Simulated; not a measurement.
# F5KTl2Mo, a composed functional: a self-consistent calculation at fixed positions

Program: an electronic-structure code (development build), plane waves with its own PAW datasets. The cell is a crystal's, with a point defect. It was generated, and needn't be a real material.

## Input

Lengths are in Å, energies in eV and positions fractional. Keys for the starting density, mixing and convergence are left out.

```yaml
crystal:
  lattice:
    - [0.003926, 4.546818, 4.556035]
    - [4.553957, 0.00802, 4.551941]
    - [4.539206, 4.527973, 0.02277]
  atoms:
    - { symbol: F, position: [0.205887, 0.829749, 0.183761] }
    - { symbol: F, position: [0.239841, 0.770272, 0.775048] }
    - { symbol: F, position: [0.796588, 0.227424, 0.776721] }
    - { symbol: F, position: [0.234044, 0.177978, 0.795222] }
    - { symbol: F, position: [0.775965, 0.748247, 0.222732] }
    - { symbol: K, position: [0.510268, 0.458474, 0.515676] }
    - { symbol: Tl, position: [0.293239, 0.249655, 0.192126] }
    - { symbol: Tl, position: [0.738508, 0.754655, 0.798451] }
    - { symbol: Mo, position: [0.949928, 0.022102, 0.998111] }
kpoints:
  mp_grid: { grid: [4, 4, 4], shift: [0.0, 0.5, 0.5] }
magnetization:
  spin_polarized: false
scf:
  occupations: { method: fermi_dirac }
  lower_state_search: "off"
hamiltonian:
  pseudopotentials: { kind: paw }
  xc: { exchange: r2scan, correlation: pbe }
basis:
  ecutwfc: 500
```

## Result

- Free energy: -33473.0835 eV per cell, -3719.2315 eV per atom (its zero depends on the PAW datasets)
- Energy extrapolated to zero smearing: -33472.9993 eV per cell
- Valence electrons: 84
- k-points at the start of the run: 32
- Spin: not polarised

Electrons near each atom are the smooth valence density's integral over a sphere (radii in Å: F 0.96, K 1.40, Tl 1.40, Mo 1.40). The spheres may overlap, only waves up to 11 Å⁻¹ are summed, and the values aren't ionic charges.

| Atom | Electrons |
|---|---|
| F 1 | 6.74 |
| F 2 | 6.71 |
| F 3 | 6.89 |
| F 4 | 6.75 |
| F 5 | 6.74 |
| K 6 | 7.87 |
| Tl 7 | 11.11 |
| Tl 8 | 11.11 |
| Mo 9 | 13.19 |

Long-wave Fourier components of the smooth valence density, as its integral over the cell times exp(-iG·r), in electrons:

| h k l | d, Å | Re | Im |
|---|---|---|---|
| 1 1 1 | 5.256 | 6.54 | 7.87 |
| 1 0 0 | 5.250 | 5.73 | -2.46 |
| 0 1 0 | 5.244 | 12.1 | 3.09 |
| 0 0 1 | 5.221 | 18.3 | 7.60 |
| 0 1 1 | 4.545 | 17.7 | 2.69 |
| 1 1 0 | 4.543 | 5.19 | 0.06 |
| 1 0 1 | 4.533 | 6.41 | 0.54 |
| 1 2 1 | 3.219 | 23.1 | -3.96 |
| 2 1 1 | 3.218 | 11.9 | -0.07 |
| 1 -1 0 | 3.213 | 23.0 | -5.02 |
| 1 0 -1 | 3.206 | 20.7 | -2.08 |
| 1 1 2 | 3.206 | 22.5 | 3.28 |
| 0 1 -1 | 3.199 | 14.1 | 0.04 |
| 2 2 1 | 2.746 | 1.36 | 3.92 |

This state isn't known to be the ground state.
